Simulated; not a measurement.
# B4Mo4Co4, r2SCAN: a self-consistent calculation at fixed positions

Program: an electronic-structure code (development build), plane waves with its own PAW datasets. The cell is strained, with displaced atoms. It was generated, and needn't be a real material.

## Input

Lengths are in Å, energies in eV and positions fractional. Keys for the starting density, mixing and convergence are left out.

```yaml
crystal:
  lattice:
    - [5.622174, 0.004576, -0.017335]
    - [0.002579, 3.187033, -0.008302]
    - [-0.019986, -0.01698, 6.444775]
  atoms:
    - { symbol: B, position: [0.762664, 0.238522, 0.596267] }
    - { symbol: B, position: [0.734583, 0.744956, 0.071825] }
    - { symbol: B, position: [0.283187, 0.252488, 0.889818] }
    - { symbol: B, position: [0.221664, 0.761813, 0.417862] }
    - { symbol: Mo, position: [0.028865, 0.261782, 0.164436] }
    - { symbol: Mo, position: [0.42925, 0.738189, 0.688826] }
    - { symbol: Mo, position: [0.532303, 0.257462, 0.359351] }
    - { symbol: Mo, position: [0.959669, 0.76614, 0.823455] }
    - { symbol: Co, position: [0.163696, 0.290465, 0.550728] }
    - { symbol: Co, position: [0.334298, 0.678202, 0.052374] }
    - { symbol: Co, position: [0.676827, 0.198348, 0.957162] }
    - { symbol: Co, position: [0.876931, 0.805504, 0.432489] }
kpoints:
  mp_grid: { grid: [3, 6, 3], shift: [0.0, 0.5, 0.5] }
magnetization:
  spin_polarized: false
scf:
  occupations: { method: fermi_dirac, width: 0.0112 }
  lower_state_search: "off"
hamiltonian:
  pseudopotentials: { kind: paw }
  xc: r2scan
basis:
  ecutwfc: 500
```

## Result

- Free energy: -41020.8912 eV per cell, -3418.4076 eV per atom (its zero depends on the PAW datasets)
- Energy extrapolated to zero smearing: -41020.8901 eV per cell
- Valence electrons: 136
- k-points at the start of the run: 27
- Spin: not polarised

Electrons near each atom are the smooth valence density's integral over a sphere (radii in Å: B 1.15, Mo 1.40, Co 1.39). The spheres may overlap, only waves up to 11 Å⁻¹ are summed, and the values aren't ionic charges.

| Atom | Electrons |
|---|---|
| B 1 | 3.41 |
| B 2 | 3.87 |
| B 3 | 3.66 |
| B 4 | 3.76 |
| Mo 5 | 13.18 |
| Mo 6 | 13.39 |
| Mo 7 | 13.13 |
| Mo 8 | 13.31 |
| Co 9 | 18.45 |
| Co 10 | 17.99 |
| Co 11 | 18.33 |
| Co 12 | 17.97 |

Long-wave Fourier components of the smooth valence density, as the integral over the cell of the density times exp(-iG·r), in electrons:

| h k l | d, Å | Re | Im |
|---|---|---|---|
| 0 0 1 | 6.445 | 0.08 | 0.56 |
| 1 0 0 | 5.622 | 5.06 | -3.71 |
| 1 0 -1 | 4.250 | -13.7 | 6.32 |
| 1 0 1 | 4.224 | -8.90 | 2.07 |
| 0 0 2 | 3.222 | 27.2 | 2.67 |
| 0 1 0 | 3.187 | -0.96 | -1.00 |
| 0 1 -1 | 2.863 | 5.34 | 0.55 |
| 0 1 1 | 2.851 | -9.17 | 2.51 |
| 2 0 0 | 2.811 | 0.31 | 6.13 |
| 1 0 -2 | 2.803 | 26.1 | -0.55 |
| 1 0 2 | 2.788 | -26.5 | 0.88 |
| 1 1 0 | 2.774 | 6.55 | 16.5 |
| 1 -1 0 | 2.771 | 0.23 | 11.7 |
| 2 0 -1 | 2.583 | -8.56 | 3.29 |

This state isn't known to be the ground state. Spin polarisation was switched off, and a magnetic state may lie much lower.
